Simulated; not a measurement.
# Cl8Pa2, a composed functional: a self-consistent calculation at fixed positions

Program: an electronic-structure code (development build), plane waves with its own PAW datasets. The cell is a known structure type with other elements put in, at an estimated volume, with no exact symmetry. It was generated, and needn't be a real material.

## Input

Lengths are in Å, energies in eV and positions fractional. Keys for the starting density, mixing and convergence are left out.

```yaml
crystal:
  lattice:
    - [-4.26964627, 4.26535306, 3.91105123]
    - [4.09481686, -4.22012007, 3.66700978]
    - [4.35354127, 4.30401406, -3.86088974]
  atoms:
    - { symbol: Cl, position: [0.346386, 0.814718, 0.543842] }
    - { symbol: Cl, position: [0.776375, 0.722458, 0.436014] }
    - { symbol: Cl, position: [0.790761, 0.835592, 0.98181] }
    - { symbol: Cl, position: [0.809381, 0.359755, 0.069004] }
    - { symbol: Cl, position: [0.641391, 0.19959, 0.456662] }
    - { symbol: Cl, position: [0.190404, 0.671364, 0.954805] }
    - { symbol: Cl, position: [0.27478, 0.199773, 0.077715] }
    - { symbol: Cl, position: [0.212498, 0.268098, 0.589774] }
    - { symbol: Pa, position: [0.096635, 0.850956, 0.245849] }
    - { symbol: Pa, position: [0.858396, 0.103766, 0.746799] }
kpoints:
  mp_grid: { grid: [3, 3, 3], shift: [0.0, 0.0, 0.0] }
magnetization:
  spin_polarized: false
scf:
  occupations: { method: fermi_dirac }
  lower_state_search: "off"
hamiltonian:
  pseudopotentials: { kind: paw }
  xc: { exchange: b88, correlation: vwn5 }
basis:
  ecutwfc: 420
```

## Result

- Free energy: -36447.1543 eV per cell, -3644.7154 eV per atom (its zero depends on the PAW datasets)
- Energy extrapolated to zero smearing: -36446.8654 eV per cell
- Valence electrons: 82
- k-points at the start of the run: 14
- Spin: not polarised

Electrons near each atom are the smooth valence density's integral over a sphere (radii in Å: Cl 1.28, Pa 1.40). The spheres may overlap, only waves up to 11 Å⁻¹ are summed, and the values aren't ionic charges.

| Atom | Electrons |
|---|---|
| Cl 1 | 6.34 |
| Cl 2 | 6.29 |
| Cl 3 | 6.41 |
| Cl 4 | 6.31 |
| Cl 5 | 6.28 |
| Cl 6 | 6.30 |
| Cl 7 | 6.25 |
| Cl 8 | 6.25 |
| Pa 9 | 9.79 |
| Pa 10 | 9.62 |

Long-wave Fourier components of the smooth valence density, as its integral over the cell times exp(-iG·r), in electrons:

| h k l | d, Å | Re | Im |
|---|---|---|---|
| 0 0 1 | 6.074 | 0.33 | -2.13 |
| 1 -1 0 | 5.953 | -0.19 | -3.13 |
| 1 0 -1 | 5.770 | 13.7 | 0.65 |
| 1 0 0 | 5.709 | 13.6 | 1.45 |
| 0 1 -1 | 5.639 | -12.9 | -1.23 |
| 0 1 0 | 5.511 | 13.3 | 1.54 |
| 1 -1 1 | 4.284 | -18.5 | -1.39 |
| 1 -1 -1 | 4.220 | 19.4 | -0.73 |
| 1 1 -1 | 3.786 | 1.48 | 1.65 |
| 1 0 -2 | 3.459 | 0.58 | 1.15 |
| 0 1 -2 | 3.446 | 4.29 | 2.36 |
| 2 -1 0 | 3.433 | -0.50 | 0.46 |
| 2 -1 -1 | 3.429 | -2.04 | -0.20 |
| 1 0 1 | 3.419 | 4.79 | -0.90 |

This state isn't known to be the ground state.
